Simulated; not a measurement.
# Na2Sb2O6, PBE: a self-consistent calculation at fixed positions

Program: an electronic-structure code (development build), plane waves with its own PAW datasets. The cell is strained, with displaced atoms. It was generated, and needn't be a real material.

## Input

Lengths are in Å, energies in eV and positions fractional. Keys for the starting density, mixing and convergence are left out.

```yaml
crystal:
  lattice:
    - [2.602616, 4.481375, 0.014463]
    - [-2.577731, 4.467007, 0.020406]
    - [-0.014249, -2.962622, 5.260673]
  atoms:
    - { symbol: Na, position: [0.66869, 0.619626, 0.906128] }
    - { symbol: Na, position: [0.390748, 0.347724, 0.126396] }
    - { symbol: Sb, position: [0.845452, 0.826831, 0.501815] }
    - { symbol: Sb, position: [0.221143, 0.176807, 0.491756] }
    - { symbol: O, position: [0.781226, 0.066619, 0.278781] }
    - { symbol: O, position: [0.448858, 0.7834, 0.283676] }
    - { symbol: O, position: [0.026496, 0.477063, 0.28079] }
    - { symbol: O, position: [0.149062, 0.984135, 0.682689] }
    - { symbol: O, position: [0.580594, 0.230714, 0.740191] }
    - { symbol: O, position: [0.967697, 0.563977, 0.671111] }
kpoints:
  mp_grid: { grid: [4, 4, 4], shift: [0.5, 0.0, 0.0] }
magnetization:
  spin_polarized: false
scf:
  occupations: { method: fermi_dirac, width: 0.0219 }
  lower_state_search: "off"
hamiltonian:
  pseudopotentials: { kind: paw }
  xc: pbe
basis:
  ecutwfc: 420
```

## Result

- Free energy: -19343.1549 eV per cell, -1934.3155 eV per atom (its zero depends on the PAW datasets)
- Energy extrapolated to zero smearing: -19343.1549 eV per cell
- Valence electrons: 84
- k-points at the start of the run: 32
- Spin: not polarised

Electrons near each atom are the smooth valence density's integral over a sphere (radii in Å: Na 1.40, Sb 1.40, O 0.95). The spheres may overlap, only waves up to 11 Å⁻¹ are summed, and the values aren't ionic charges.

| Atom | Electrons |
|---|---|
| Na 1 | 8.54 |
| Na 2 | 8.86 |
| Sb 3 | 14.99 |
| Sb 4 | 14.05 |
| O 5 | 5.72 |
| O 6 | 5.77 |
| O 7 | 5.91 |
| O 8 | 5.84 |
| O 9 | 5.77 |
| O 10 | 6.00 |

Long-wave Fourier components of the smooth valence density, as the integral over the cell of the density times exp(-iG·r), in electrons:

| h k l | d, Å | Re | Im |
|---|---|---|---|
| 0 0 1 | 5.272 | -20.3 | -2.64 |
| 1 0 0 | 4.325 | 3.66 | 2.18 |
| 0 1 0 | 4.310 | 1.90 | -1.55 |
| 1 1 -1 | 4.296 | 7.12 | -4.86 |
| 1 1 0 | 3.907 | -16.6 | 4.40 |
| 1 0 -1 | 3.904 | -13.7 | 0.76 |
| 0 1 -1 | 3.883 | -14.0 | -1.60 |
| 1 0 1 | 2.971 | -19.9 | 6.93 |
| 0 1 1 | 2.971 | -17.1 | -0.93 |
| 1 1 -2 | 2.951 | -24.0 | -1.03 |
| 0 0 2 | 2.636 | -2.48 | -2.20 |
| 1 1 1 | 2.592 | 14.5 | -0.49 |
| 2 1 -1 | 2.591 | 15.9 | -8.92 |
| 1 -1 0 | 2.590 | 16.4 | -7.01 |

This state isn't known to be the ground state.
